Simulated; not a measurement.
# Se2In2, r2SCAN: a self-consistent calculation at fixed positions

Program: an electronic-structure code (development build), plane waves with its own PAW datasets. The cell matches entry 2106552 of the Crystallography Open Database, at 1.046 times its volume per atom.

## Input

Lengths are in Å, energies in eV and positions fractional. Keys for the starting density, mixing and convergence are left out.

```yaml
crystal:
  lattice:
    - [2.0301169, 1.17208799, 8.56709334]
    - [-2.0301169, 1.17208799, 8.56709334]
    - [0.0, -2.34417599, 8.56709334]
  atoms:
    - { symbol: Se, position: [0.6165, 0.6165, 0.6165] }
    - { symbol: Se, position: [0.8281, 0.8281, 0.8281] }
    - { symbol: In, position: [0.0, 0.0, 0.0] }
    - { symbol: In, position: [0.1114, 0.1114, 0.1114] }
kpoints:
  mp_grid: { grid: [5, 5, 5], shift: [0.0, 0.0, 0.0] }
magnetization:
  spin_polarized: false
scf:
  occupations: { method: fermi_dirac }
  lower_state_search: "off"
hamiltonian:
  pseudopotentials: { kind: paw }
  xc: r2scan
basis:
  ecutwfc: 500
```

## Result

- Free energy: -22182.5751 eV per cell, -5545.6438 eV per atom (its zero depends on the PAW datasets)
- Energy extrapolated to zero smearing: -22182.5750 eV per cell
- Valence electrons: 58
- k-points at the start of the run: 19
- Spin: not polarised

Electrons near each atom are the smooth valence density's integral over a sphere (radii in Å: Se 1.40, In 1.40). The spheres may overlap, only waves up to 11 Å⁻¹ are summed, and the values aren't ionic charges.

| Atom | Electrons |
|---|---|
| Se 1 | 15.01 |
| Se 2 | 15.01 |
| In 3 | 11.42 |
| In 4 | 11.41 |

Long-wave Fourier components of the smooth valence density, as its integral over the cell times exp(-iG·r), in electrons:

| h k l | d, Å | Re | Im |
|---|---|---|---|
| 1 1 1 | 8.567 | -0.32 | 0.53 |
| 2 2 2 | 4.284 | 13.5 | 23.2 |
| 1 0 0 | 3.484 | 11.8 | 13.1 |
| 0 0 1 | 3.484 | 11.8 | 13.1 |
| 0 1 0 | 3.484 | 11.8 | 13.1 |
| 1 0 1 | 3.392 | 4.44 | -10.2 |
| 1 1 0 | 3.392 | 4.44 | -10.2 |
| 0 1 1 | 3.392 | 4.44 | -10.2 |
| 2 1 1 | 3.085 | -14.6 | -15.3 |
| 1 1 2 | 3.085 | -14.6 | -15.3 |
| 1 2 1 | 3.085 | -14.6 | -15.3 |
| 2 1 2 | 2.902 | 16.5 | -11.1 |
| 2 2 1 | 2.902 | 16.5 | -11.1 |
| 1 2 2 | 2.902 | 16.5 | -11.1 |

This state isn't known to be the ground state.
